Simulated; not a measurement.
# Co6O8, a composed functional: a self-consistent calculation at fixed positions

Program: an electronic-structure code (development build), plane waves with its own PAW datasets. The cell matches entry 9005892 of the Crystallography Open Database, at 1.044 times its volume per atom.

## Input

Lengths are in Å, energies in eV and positions fractional. Keys for the starting density, mixing and convergence are left out.

```yaml
crystal:
  lattice:
    - [0.0, 4.140953, 4.140953]
    - [4.140953, 0.0, 4.140953]
    - [4.140953, 4.140953, 0.0]
  atoms:
    - { symbol: Co, position: [0.125, 0.125, 0.125] }
    - { symbol: Co, position: [0.875, 0.875, 0.875] }
    - { symbol: Co, position: [0.5, 0.5, 0.5] }
    - { symbol: Co, position: [0.0, 0.5, 0.5] }
    - { symbol: Co, position: [0.5, 0.5, 0.0] }
    - { symbol: Co, position: [0.5, 0.0, 0.5] }
    - { symbol: O, position: [0.2628, 0.2628, 0.2628] }
    - { symbol: O, position: [0.2884, 0.7372, 0.7372] }
    - { symbol: O, position: [0.2628, 0.2628, 0.7116] }
    - { symbol: O, position: [0.7372, 0.2884, 0.7372] }
    - { symbol: O, position: [0.7116, 0.2628, 0.2628] }
    - { symbol: O, position: [0.7372, 0.7372, 0.7372] }
    - { symbol: O, position: [0.2628, 0.7116, 0.2628] }
    - { symbol: O, position: [0.7372, 0.7372, 0.2884] }
kpoints:
  mp_grid: { grid: [4, 4, 4], shift: [0.0, 0.0, 0.0] }
magnetization:
  spin_polarized: false
scf:
  occupations: { method: gaussian, width: 0.0344 }
  lower_state_search: "off"
hamiltonian:
  pseudopotentials: { kind: paw }
  xc: { exchange: r2scan, correlation: pbesol }
basis:
  ecutwfc: 500
```

## Result

- Free energy: -35368.5017 eV per cell, -2526.3215 eV per atom (its zero depends on the PAW datasets)
- Energy extrapolated to zero smearing: -35368.4973 eV per cell
- Valence electrons: 150
- k-points at the start of the run: 8
- Spin: not polarised

Electrons near each atom are the smooth valence density's integral over a sphere (radii in Å: Co 1.39, O 0.95). The spheres may overlap, only waves up to 11 Å⁻¹ are summed, and the values aren't ionic charges.

| Atom | Electrons |
|---|---|
| Co 1 | 16.63 |
| Co 2 | 16.63 |
| Co 3 | 17.31 |
| Co 4 | 17.31 |
| Co 5 | 17.31 |
| Co 6 | 17.31 |
| O 7 | 5.71 |
| O 8 | 5.71 |
| O 9 | 5.71 |
| O 10 | 5.71 |
| O 11 | 5.71 |
| O 12 | 5.71 |
| O 13 | 5.71 |
| O 14 | 5.71 |

Long-wave Fourier components of the smooth valence density, as its integral over the cell times exp(-iG·r), in electrons:

| h k l | d, Å | Re | Im |
|---|---|---|---|
| 0 0 1 | 4.782 | -13.8 | 0.00 |
| 0 1 0 | 4.782 | -13.8 | 0.00 |
| 1 0 0 | 4.782 | -13.8 | 0.00 |
| 1 1 1 | 4.782 | 13.8 | 0.00 |
| 0 1 -1 | 2.928 | 25.5 | 0.00 |
| 1 0 -1 | 2.928 | 25.5 | 0.00 |
| 1 1 2 | 2.928 | -25.5 | 0.00 |
| 1 -1 0 | 2.928 | 25.5 | 0.00 |
| 1 2 1 | 2.928 | -25.5 | 0.00 |
| 2 1 1 | 2.928 | -25.5 | 0.00 |
| 0 1 2 | 2.497 | -37.2 | 0.00 |
| 0 2 1 | 2.497 | -37.2 | 0.00 |
| 1 0 2 | 2.497 | -37.2 | 0.00 |
| 1 -1 1 | 2.497 | 37.2 | 0.00 |

This state isn't known to be the ground state.
